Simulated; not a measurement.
# Fe3Sn3, a composed functional: a self-consistent calculation at fixed positions

Program: an electronic-structure code (development build), plane waves with its own PAW datasets. The cell is strained, with displaced atoms. It was generated, and needn't be a real material.

## Input

Lengths are in Å, energies in eV and positions fractional. Keys for the starting density, mixing and convergence are left out.

```yaml
crystal:
  lattice:
    - [5.181217, -0.059659, 0.089064]
    - [-2.642275, 4.521782, -0.045408]
    - [0.075343, -0.000856, 4.477581]
  atoms:
    - { symbol: Fe, position: [0.468043, 0.984384, 0.047508] }
    - { symbol: Fe, position: [0.486588, 0.504572, 0.032115] }
    - { symbol: Fe, position: [0.022469, 0.515536, 0.006846] }
    - { symbol: Sn, position: [0.331438, 0.67409, 0.50056] }
    - { symbol: Sn, position: [0.676688, 0.366418, 0.499561] }
    - { symbol: Sn, position: [0.93773, 0.948548, 0.038125] }
kpoints:
  mp_grid: { grid: [4, 4, 4], shift: [0.5, 0.0, 0.0] }
magnetization:
  spin_polarized: false
scf:
  occupations: { method: gaussian, width: 0.028 }
  lower_state_search: "off"
hamiltonian:
  pseudopotentials: { kind: paw }
  xc: { exchange: { pbe: 0.8, slater: 0.2 }, correlation: lyp }
basis:
  ecutwfc: 420
```

## Result

- Free energy: -31327.9256 eV per cell, -5221.3209 eV per atom (its zero depends on the PAW datasets)
- Energy extrapolated to zero smearing: -31327.9223 eV per cell
- Valence electrons: 90
- k-points at the start of the run: 32
- Spin: not polarised

Electrons near each atom are the smooth valence density's integral over a sphere (radii in Å: Fe 1.40, Sn 1.40). The spheres may overlap, only waves up to 11 Å⁻¹ are summed, and the values aren't ionic charges.

| Atom | Electrons |
|---|---|
| Fe 1 | 16.00 |
| Fe 2 | 16.12 |
| Fe 3 | 16.02 |
| Sn 4 | 12.54 |
| Sn 5 | 12.43 |
| Sn 6 | 12.55 |

Long-wave Fourier components of the smooth valence density, as the integral over the cell of the density times exp(-iG·r), in electrons:

| h k l | d, Å | Re | Im |
|---|---|---|---|
| 1 -1 0 | 4.531 | -12.9 | 0.46 |
| 0 1 0 | 4.491 | -15.6 | 7.99 |
| 0 0 1 | 4.476 | 29.2 | -9.89 |
| 1 0 0 | 4.442 | -13.6 | -1.50 |
| 1 -1 1 | 3.232 | 4.80 | 1.65 |
| 1 0 1 | 3.200 | 4.65 | 1.56 |
| 0 1 1 | 3.171 | 6.48 | 1.55 |
| 0 1 -1 | 3.170 | 4.33 | 6.61 |
| 1 -1 -1 | 3.138 | 4.56 | 2.44 |
| 1 0 -1 | 3.108 | 4.76 | -5.33 |
| 1 -2 0 | 2.618 | 10.3 | 0.48 |
| 2 -1 0 | 2.589 | 9.84 | 7.21 |
| 1 1 0 | 2.567 | 9.38 | 2.36 |
| 1 -2 1 | 2.277 | -15.5 | -2.24 |

This state isn't known to be the ground state. Spin polarisation was switched off, and a magnetic state may lie much lower.
